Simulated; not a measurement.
# Cl3CsBi, a composed functional with spin-orbit coupling: a self-consistent calculation at fixed positions

Program: an electronic-structure code (development build), plane waves with its own PAW datasets. The cell is a known structure type with other elements put in, at an estimated volume. It was generated, and needn't be a real material.

## Input

Lengths are in Å, energies in eV and positions fractional. Keys for the starting density, mixing and convergence are left out.

```yaml
crystal:
  lattice:
    - [5.535877, 0.0, 0.0]
    - [0.0, 5.535877, 0.0]
    - [0.0, 0.0, 5.535877]
  atoms:
    - { symbol: Cl, position: [0.0, 0.5, 0.5] }
    - { symbol: Cl, position: [0.5, 0.0, 0.5] }
    - { symbol: Cl, position: [0.5, 0.5, 0.0] }
    - { symbol: Cs, position: [0.0, 0.0, 0.0] }
    - { symbol: Bi, position: [0.5, 0.5, 0.5] }
kpoints:
  mp_grid: { grid: [2, 2, 2], shift: [0, 0, 0] }
magnetization:
  noncollinear: true
  spin_orbit: true
scf:
  occupations: { method: fermi_dirac }
hamiltonian:
  pseudopotentials: { kind: paw_fr }
  xc:
    exchange: pbe
    correlation: pbe
    exx: { coeff: 0.287, omega: 0.181 }
basis:
  ecutwfc: 420
```

## Result

The hybrid ran on the mesh above. Its free energy and density were then corrected to a 3×3×3 mesh, by adding the change that a PBE run showed between the two meshes.

- Free energy: -21329.5041 eV per cell, -4265.9008 eV per atom (its zero depends on the PAW datasets)
- Valence electrons: 45
- k-points at the start of the run: 4
- Spin: spinor wavefunctions, with every site's spin moment under 0.01 μB

Electrons near each atom are the smooth valence density's integral over a sphere (radii in Å: Cl 1.28, Cs 1.40, Bi 1.40). The spheres may overlap, only waves up to 11 Å⁻¹ are summed, and the values aren't ionic charges.

| Atom | Electrons |
|---|---|
| Cl 1 | 6.23 |
| Cl 2 | 6.23 |
| Cl 3 | 6.23 |
| Cs 4 | 6.68 |
| Bi 5 | 12.72 |

Long-wave Fourier components of the smooth valence density, as its integral over the cell times exp(-iG·r), in electrons:

| h k l | d, Å | Re | Im |
|---|---|---|---|
| 0 0 1 | 5.536 | -11.6 | 0.00 |
| 0 1 0 | 5.536 | -11.6 | 0.00 |
| 1 0 0 | 5.536 | -11.6 | 0.00 |
| 0 1 1 | 3.914 | 9.66 | 0.00 |
| 0 1 -1 | 3.914 | 9.66 | 0.00 |
| 1 0 1 | 3.914 | 9.66 | 0.00 |
| 1 0 -1 | 3.914 | 9.66 | 0.00 |
| 1 1 0 | 3.914 | 9.66 | 0.00 |
| 1 -1 0 | 3.914 | 9.66 | 0.00 |
| 1 1 1 | 3.196 | 6.52 | 0.00 |
| 1 1 -1 | 3.196 | 6.52 | 0.00 |
| 1 -1 1 | 3.196 | 6.52 | 0.00 |
| 1 -1 -1 | 3.196 | 6.52 | 0.00 |
| 0 0 2 | 2.768 | 19.1 | 0.00 |

This state isn't known to be the ground state.
